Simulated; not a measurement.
# Tm2Ta2O6, r2SCAN: a self-consistent calculation at fixed positions

Program: an electronic-structure code (development build), plane waves with its own PAW datasets. The cell is a known structure type with other elements put in, at an estimated volume. It was generated, and needn't be a real material.

## Input

Lengths are in Å, energies in eV and positions fractional. Keys for the starting density, mixing and convergence are left out.

```yaml
crystal:
  lattice:
    - [5.559241, 0.0, 0.0]
    - [-2.77962, 4.814453, 0.0]
    - [0.0, -3.209632, 4.955395]
  atoms:
    - { symbol: Tm, position: [0.2909, 0.5818, 0.8727] }
    - { symbol: Tm, position: [0.7909, 0.5818, 0.3727] }
    - { symbol: Ta, position: [0.0, 0.0, 0.0] }
    - { symbol: Ta, position: [0.5, 0.0, 0.5] }
    - { symbol: O, position: [0.1244, 0.4923, 0.2247] }
    - { symbol: O, position: [0.7324, 0.8568, 0.2247] }
    - { symbol: O, position: [0.3679, 0.1003, 0.2247] }
    - { symbol: O, position: [0.2324, 0.1003, 0.7247] }
    - { symbol: O, position: [0.8679, 0.4923, 0.7247] }
    - { symbol: O, position: [0.6244, 0.8568, 0.7247] }
kpoints:
  mp_grid: { grid: [4, 5, 4], shift: [0.5, 0.5, 0.0] }
magnetization:
  spin_polarized: false
scf:
  occupations: { method: cold, width: 0.0246 }
  lower_state_search: standard
hamiltonian:
  pseudopotentials: { kind: paw }
  xc: r2scan
basis:
  ecutwfc: 500
```

## Result

- Free energy: -49157.6623 eV per cell, -4915.7662 eV per atom (its zero depends on the PAW datasets)
- Energy extrapolated to zero smearing: -49157.6623 eV per cell
- Valence electrons: 108
- k-points at the start of the run: 40
- Spin: not polarised

Electrons near each atom are the smooth valence density's integral over a sphere (radii in Å: Tm 1.40, Ta 1.40, O 0.95). The spheres may overlap, only waves up to 11 Å⁻¹ are summed, and the values aren't ionic charges.

| Atom | Electrons |
|---|---|
| Tm 1 | 21.12 |
| Tm 2 | 21.12 |
| Ta 3 | 11.28 |
| Ta 4 | 11.28 |
| O 5 | 5.76 |
| O 6 | 5.76 |
| O 7 | 5.76 |
| O 8 | 5.76 |
| O 9 | 5.76 |
| O 10 | 5.76 |

Long-wave Fourier components of the smooth valence density, as its integral over the cell times exp(-iG·r), in electrons:

| h k l | d, Å | Re | Im |
|---|---|---|---|
| 1 -1 1 | 4.041 | -10.3 | 19.5 |
| 0 1 0 | 4.041 | -10.3 | 19.5 |
| 1 0 -1 | 4.041 | -10.3 | -19.5 |
| 0 1 -2 | 2.942 | 24.7 | 26.9 |
| 1 0 1 | 2.942 | 24.7 | -26.9 |
| 1 -1 -1 | 2.942 | 24.7 | 26.9 |
| 1 1 -1 | 2.780 | 30.2 | 0.00 |
| 1 -2 1 | 2.780 | 30.2 | 0.00 |
| 2 -1 0 | 2.780 | 30.2 | 0.00 |
| 0 0 2 | 2.478 | -12.9 | 20.8 |
| 1 1 -2 | 2.424 | 18.0 | -2.91 |
| 1 1 0 | 2.424 | -18.0 | -2.91 |
| 1 -2 2 | 2.424 | -18.0 | -2.91 |
| 2 -1 1 | 2.424 | 18.0 | 2.91 |

This state isn't known to be the ground state.
